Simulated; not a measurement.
# Si2S2Hf2, PBE: a self-consistent calculation at fixed positions

Program: an electronic-structure code (development build), plane waves with its own PAW datasets. The cell is a slab in vacuum. It was generated, and needn't be a real material.

## Input

Lengths are in Å, energies in eV and positions fractional. Keys for the starting density, mixing and convergence are left out.

```yaml
crystal:
  lattice:
    - [3.439012, 0.0, 0.0]
    - [0.030314, 8.558941, 0.0]
    - [0.0, 0.0, 10.645179]
  atoms:
    - { symbol: Si, position: [0.040841, 0.915948, 0.112756] }
    - { symbol: Si, position: [0.525188, 0.84499, 0.272378] }
    - { symbol: S, position: [0.479144, 0.60815, 0.030943] }
    - { symbol: S, position: [0.036505, 0.337411, 0.103589] }
    - { symbol: Hf, position: [0.510857, 0.162086, 0.211076] }
    - { symbol: Hf, position: [0.019685, 0.615076, 0.191661] }
kpoints:
  mp_grid: { grid: [5, 2, 1], shift: [0.5, 0.0, 0.0] }
magnetization:
  spin_polarized: false
scf:
  occupations: { method: fermi_dirac }
  lower_state_search: "off"
hamiltonian:
  pseudopotentials: { kind: paw }
  xc: pbe
basis:
  ecutwfc: 420
```

## Result

- Free energy: -34518.3358 eV per cell, -5753.0560 eV per atom (its zero depends on the PAW datasets)
- Energy extrapolated to zero smearing: -34518.2342 eV per cell
- Valence electrons: 72
- k-points at the start of the run: 6
- Spin: not polarised

Electrons near each atom are the smooth valence density's integral over a sphere (radii in Å: Si 1.40, S 1.32, Hf 1.40). The spheres may overlap, only waves up to 11 Å⁻¹ are summed, and the values aren't ionic charges.

| Atom | Electrons |
|---|---|
| Si 1 | 3.23 |
| Si 2 | 3.34 |
| S 3 | 5.38 |
| S 4 | 5.41 |
| Hf 5 | 23.83 |
| Hf 6 | 24.14 |

Long-wave Fourier components of the smooth valence density, as the integral over the cell of the density times exp(-iG·r), in electrons:

| h k l | d, Å | Re | Im |
|---|---|---|---|
| 0 0 1 | 10.645 | 27.3 | -57.8 |
| 0 1 0 | 8.559 | -7.60 | -1.16 |
| 0 1 1 | 6.670 | -10.9 | 4.48 |
| 0 1 -1 | 6.670 | -4.41 | -2.09 |
| 0 0 2 | 5.323 | -33.0 | -33.8 |
| 0 1 2 | 4.520 | -3.64 | 12.5 |
| 0 1 -2 | 4.520 | -1.70 | -2.01 |
| 0 2 0 | 4.279 | -7.49 | -35.7 |
| 0 2 1 | 3.971 | -33.0 | -4.15 |
| 0 2 -1 | 3.971 | 30.7 | -19.0 |
| 0 0 3 | 3.548 | -29.1 | 18.1 |
| 1 0 0 | 3.439 | -0.14 | -2.35 |
| 0 2 2 | 3.335 | -11.4 | 27.8 |
| 0 2 -2 | 3.335 | 24.3 | 22.2 |

This state isn't known to be the ground state.
